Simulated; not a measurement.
# AgPd, a composed functional: a self-consistent calculation at fixed positions

Program: an electronic-structure code (development build), plane waves with its own PAW datasets. The cell is a known structure type with other elements put in, at an estimated volume. It was generated, and needn't be a real material.

## Input

Lengths are in Å, energies in eV and positions fractional. Keys for the starting density, mixing and convergence are left out.

```yaml
crystal:
  lattice:
    - [0.0, 2.70149333, 2.70149333]
    - [2.70149333, 0.0, 2.70149333]
    - [2.70149333, 2.70149333, 0.0]
  atoms:
    - { symbol: Ag, position: [0.0, 0.0, 0.0] }
    - { symbol: Pd, position: [0.25, 0.25, 0.25] }
kpoints:
  mp_grid: { grid: [6, 6, 6], shift: [0.0, 0.0, 0.0] }
magnetization:
  spin_polarized: false
scf:
  occupations: { method: gaussian, width: 0.0956 }
  lower_state_search: "off"
hamiltonian:
  pseudopotentials: { kind: paw }
  xc: { exchange: r2scan, correlation: pbe }
basis:
  ecutwfc: 500
```

## Result

- Free energy: -14585.7824 eV per cell, -7292.8912 eV per atom (its zero depends on the PAW datasets)
- Energy extrapolated to zero smearing: -14585.7766 eV per cell
- Valence electrons: 37
- k-points at the start of the run: 16
- Spin: not polarised

Electrons near each atom are the smooth valence density's integral over a sphere (radii in Å: Ag 1.40, Pd 1.40). The spheres may overlap, only waves up to 11 Å⁻¹ are summed, and the values aren't ionic charges.

| Atom | Electrons |
|---|---|
| Ag 1 | 18.60 |
| Pd 2 | 17.69 |

Long-wave Fourier components of the smooth valence density, as its integral over the cell times exp(-iG·r), in electrons:

| h k l | d, Å | Re | Im |
|---|---|---|---|
| 0 0 1 | 3.119 | 13.0 | -12.0 |
| 0 1 0 | 3.119 | 13.0 | -12.0 |
| 1 0 0 | 3.119 | 13.0 | -12.0 |
| 1 1 1 | 3.119 | 13.0 | 12.0 |
| 0 1 1 | 2.701 | 0.93 | 0.00 |
| 1 0 1 | 2.701 | 0.93 | 0.00 |
| 1 1 0 | 2.701 | 0.93 | 0.00 |
| 0 1 -1 | 1.910 | 14.8 | 0.00 |
| 1 0 -1 | 1.910 | 14.8 | 0.00 |
| 1 1 2 | 1.910 | 14.8 | 0.00 |
| 1 2 1 | 1.910 | 14.8 | 0.00 |
| 1 -1 0 | 1.910 | 14.8 | 0.00 |
| 2 1 1 | 1.910 | 14.8 | 0.00 |
| 1 2 2 | 1.629 | 5.98 | -5.13 |

This state isn't known to be the ground state.
